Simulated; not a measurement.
# Zn2C2O6, PBE: a self-consistent calculation at fixed positions

Program: an electronic-structure code (development build), plane waves with its own PAW datasets. The cell is strained, with displaced atoms. It was generated, and needn't be a real material.

## Input

Lengths are in Å, energies in eV and positions fractional. Keys for the starting density, mixing and convergence are left out.

```yaml
crystal:
  lattice:
    - [4.983741, 0.090175, -0.141683]
    - [-2.413777, 3.857416, 0.09169]
    - [-2.618348, 1.281661, 5.194872]
  atoms:
    - { symbol: Zn, position: [0.006286, 0.998407, 0.998571] }
    - { symbol: Zn, position: [0.503078, 0.504458, 0.495265] }
    - { symbol: C, position: [0.255545, 0.759769, 0.743438] }
    - { symbol: C, position: [0.746347, 0.24998, 0.249527] }
    - { symbol: O, position: [0.533884, 0.747538, 0.755642] }
    - { symbol: O, position: [0.244219, 0.020509, 0.752502] }
    - { symbol: O, position: [0.96961, 0.47592, 0.744312] }
    - { symbol: O, position: [0.476046, 0.248608, 0.261655] }
    - { symbol: O, position: [0.74649, 0.970926, 0.248949] }
    - { symbol: O, position: [0.028549, 0.533069, 0.245741] }
kpoints:
  mp_grid: { grid: [5, 5, 4], shift: [0.0, 0.0, 0.5] }
magnetization:
  spin_polarized: false
scf:
  occupations: { method: fermi_dirac }
  lower_state_search: "off"
hamiltonian:
  pseudopotentials: { kind: paw }
  xc: pbe
basis:
  ecutwfc: 420
```

## Result

- Free energy: -10542.8882 eV per cell, -1054.2888 eV per atom (its zero depends on the PAW datasets)
- Energy extrapolated to zero smearing: -10542.8882 eV per cell
- Valence electrons: 68
- k-points at the start of the run: 50
- Spin: not polarised

Electrons near each atom are the smooth valence density's integral over a sphere (radii in Å: Zn 1.40, C 1.06, O 0.95). The spheres may overlap, only waves up to 11 Å⁻¹ are summed, and the values aren't ionic charges.

| Atom | Electrons |
|---|---|
| Zn 1 | 11.32 |
| Zn 2 | 11.26 |
| C 3 | 5.58 |
| C 4 | 5.51 |
| O 5 | 5.83 |
| O 6 | 6.02 |
| O 7 | 5.89 |
| O 8 | 5.84 |
| O 9 | 5.97 |
| O 10 | 5.91 |

Long-wave Fourier components of the smooth valence density, as the integral over the cell of the density times exp(-iG·r), in electrons:

| h k l | d, Å | Re | Im |
|---|---|---|---|
| 0 0 1 | 5.110 | -0.24 | -0.19 |
| 1 0 0 | 4.067 | -0.10 | 0.20 |
| 1 -1 -1 | 4.037 | 0.05 | -0.30 |
| 1 0 -1 | 3.801 | 7.42 | -1.12 |
| 0 1 0 | 3.769 | 0.13 | 0.89 |
| 1 -1 0 | 3.551 | 7.04 | -0.88 |
| 0 1 1 | 3.493 | 7.11 | 0.67 |
| 1 -1 -2 | 2.887 | 25.3 | -1.42 |
| 1 0 1 | 2.792 | 25.3 | 0.16 |
| 0 1 -1 | 2.717 | 24.9 | -0.03 |
| 0 0 2 | 2.555 | -11.7 | 0.88 |
| 1 0 -2 | 2.544 | -0.10 | 1.21 |
| 2 -1 -1 | 2.487 | 8.13 | -0.96 |
| 0 1 2 | 2.425 | 0.26 | 0.07 |

This state isn't known to be the ground state.
